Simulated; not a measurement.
# O6Ba2Co2, PBE: a self-consistent calculation at fixed positions

Program: an electronic-structure code (development build), plane waves with its own PAW datasets. The cell matches entry 4124649 of the Crystallography Open Database, at 1.000 times its volume per atom.

## Input

Lengths are in Å, energies in eV and positions fractional. Keys for the starting density, mixing and convergence are left out.

```yaml
crystal:
  lattice:
    - [5.58921294, 0.0, 0.0]
    - [-2.79460647, 4.84039839, 0.0]
    - [0.0, 0.0, 4.81932136]
  atoms:
    - { symbol: O, position: [0.83333, 0.66666, 0.25] }
    - { symbol: O, position: [0.16667, 0.83333, 0.75] }
    - { symbol: O, position: [0.33334, 0.16667, 0.25] }
    - { symbol: O, position: [0.16667, 0.33334, 0.75] }
    - { symbol: O, position: [0.83333, 0.16667, 0.25] }
    - { symbol: O, position: [0.66666, 0.83333, 0.75] }
    - { symbol: Ba, position: [0.3333, 0.6667, 0.25] }
    - { symbol: Ba, position: [0.6666, 0.3333, 0.75] }
    - { symbol: Co, position: [0.0, 0.0, 0.0] }
    - { symbol: Co, position: [0.0, 0.0, 0.5] }
kpoints:
  mp_grid: { grid: [4, 4, 4], shift: [0.0, 0.0, 0.0] }
magnetization:
  spin_polarized: true
scf:
  occupations: { method: fermi_dirac, width: 0.0794 }
hamiltonian:
  pseudopotentials: { kind: paw }
  xc: pbe
basis:
  ecutwfc: 420
```

## Result

- Free energy: -25557.9244 eV per cell, -2555.7924 eV per atom (its zero depends on the PAW datasets)
- Energy extrapolated to zero smearing: -25557.8709 eV per cell
- Valence electrons: 90
- k-points at the start of the run: 21
- Spin: collinear
- Total spin moment of the cell: about 2.0 μB

Electrons near each atom are the smooth valence density's integral over a sphere (radii in Å: O 0.95, Ba 1.40, Co 1.39). The spheres may overlap, only waves up to 11 Å⁻¹ are summed, and the values aren't ionic charges. The spin moments are the program's own, from other spheres that don't overlap.

| Atom | Electrons | Spin moment, μB |
|---|---|---|
| O 1 | 5.56 | 0.06 |
| O 2 | 5.55 | 0.06 |
| O 3 | 5.55 | 0.06 |
| O 4 | 5.56 | 0.06 |
| O 5 | 5.55 | 0.06 |
| O 6 | 5.55 | 0.06 |
| Ba 7 | 7.37 | 0.01 |
| Ba 8 | 7.37 | 0.01 |
| Co 9 | 17.24 | 0.77 |
| Co 10 | 17.24 | 0.77 |

Long-wave Fourier components of the smooth valence density, as its integral over the cell times exp(-iG·r), in electrons:

| h k l | d, Å | Re | Im |
|---|---|---|---|
| 1 0 0 | 4.840 | 28.6 | 0.00 |
| 1 -1 0 | 4.840 | 28.6 | 0.00 |
| 0 1 0 | 4.840 | 28.6 | 0.00 |
| 1 0 1 | 3.415 | 0.89 | 0.00 |
| 1 0 -1 | 3.415 | -0.89 | 0.00 |
| 1 -1 1 | 3.415 | -0.89 | 0.00 |
| 1 -1 -1 | 3.415 | 0.89 | 0.00 |
| 0 1 1 | 3.415 | -0.89 | 0.00 |
| 0 1 -1 | 3.415 | 0.89 | 0.00 |
| 2 -1 0 | 2.795 | 21.3 | 0.00 |
| 1 1 0 | 2.795 | 21.3 | 0.00 |
| 1 -2 0 | 2.795 | 21.3 | 0.00 |
| 2 0 0 | 2.420 | 8.67 | 0.00 |
| 2 -2 0 | 2.420 | 8.67 | 0.00 |

This state isn't known to be the ground state.
